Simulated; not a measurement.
# Fe5Ga6Sc, PBEsol: a self-consistent calculation at fixed positions

Program: an electronic-structure code (development build), plane waves with its own PAW datasets. The cell is a crystal's, with a point defect. It was generated, and needn't be a real material.

## Input

Lengths are in Å, energies in eV and positions fractional. Keys for the starting density, mixing and convergence are left out.

```yaml
crystal:
  lattice:
    - [0.017634, 0.009488, 5.034049]
    - [4.262619, -4.351423, 2.523708]
    - [4.216635, 4.323673, -2.494027]
  atoms:
    - { symbol: Fe, position: [0.496563, 0.753033, 0.766547], spin: -4.0 }
    - { symbol: Fe, position: [0.499373, 0.242515, 0.238705], spin: -4.0 }
    - { symbol: Ga, position: [0.316067, 0.173763, 0.837313] }
    - { symbol: Ga, position: [0.662137, 0.833633, 0.170081] }
    - { symbol: Ga, position: [0.002593, 0.343059, 0.342832] }
    - { symbol: Ga, position: [0.994793, 0.661483, 0.670335] }
    - { symbol: Sc, position: [0.992233, 0.004666, 0.000673] }
    - { symbol: Ga, position: [0.352484, 0.652713, 0.344522] }
    - { symbol: Ga, position: [0.656233, 0.344616, 0.647967] }
    - { symbol: Fe, position: [0.499296, 0.00759, 0.505623], spin: -4.0 }
    - { symbol: Fe, position: [0.009552, 0.991729, 0.500327], spin: 4.0 }
    - { symbol: Fe, position: [0.509553, 0.487591, 0.006293], spin: -4.0 }
kpoints:
  mp_grid: { grid: [4, 3, 3], shift: [0.5, 0.0, 0.5] }
magnetization:
  spin_polarized: true
scf:
  occupations: { method: fermi_dirac, width: 0.1274 }
hamiltonian:
  pseudopotentials: { kind: paw }
  xc: pbesol
basis:
  ecutwfc: 420
```

## Result

- Free energy: -46817.1029 eV per cell, -3901.4252 eV per atom (its zero depends on the PAW datasets)
- Energy extrapolated to zero smearing: -46816.8599 eV per cell
- Valence electrons: 169
- k-points at the start of the run: 18
- Spin: collinear
- Total spin moment of the cell: about -9.0 μB

Electrons near each atom are the smooth valence density's integral over a sphere (radii in Å: Fe 1.40, Ga 1.40, Sc 1.40). The spheres may overlap, only waves up to 11 Å⁻¹ are summed, and the values aren't ionic charges. The spin moments are the program's own, from other spheres that don't overlap.

| Atom | Electrons | Spin moment, μB |
|---|---|---|
| Fe 1 | 15.79 | -1.95 |
| Fe 2 | 15.87 | -1.82 |
| Ga 3 | 12.24 | 0.05 |
| Ga 4 | 12.23 | 0.06 |
| Ga 5 | 12.12 | 0.04 |
| Ga 6 | 12.09 | 0.05 |
| Sc 7 | 9.43 | 0.20 |
| Ga 8 | 12.18 | 0.05 |
| Ga 9 | 12.21 | 0.05 |
| Fe 10 | 15.86 | -1.96 |
| Fe 11 | 15.87 | -1.95 |
| Fe 12 | 15.71 | -2.12 |

Long-wave Fourier components of the smooth valence density, as its integral over the cell times exp(-iG·r), in electrons:

| h k l | d, Å | Re | Im |
|---|---|---|---|
| 0 1 0 | 6.087 | 10.3 | -1.54 |
| 0 0 1 | 6.047 | -16.5 | -0.21 |
| 1 0 0 | 4.362 | -33.3 | -0.17 |
| 1 1 -1 | 4.348 | -7.21 | 0.28 |
| 0 1 -1 | 4.342 | -2.33 | -0.84 |
| 1 1 0 | 4.342 | 8.94 | -0.43 |
| 1 0 -1 | 4.315 | -18.4 | -1.62 |
| 0 1 1 | 4.239 | -25.7 | -0.06 |
| 1 -1 0 | 3.071 | 11.0 | -2.07 |
| 1 2 -1 | 3.070 | -12.4 | -2.33 |
| 1 0 1 | 3.070 | -13.0 | 2.62 |
| 1 1 -2 | 3.051 | 8.22 | 1.29 |
| 1 2 0 | 3.050 | -8.52 | 1.37 |
| 1 1 1 | 3.045 | 13.3 | -0.59 |

This state isn't known to be the ground state.
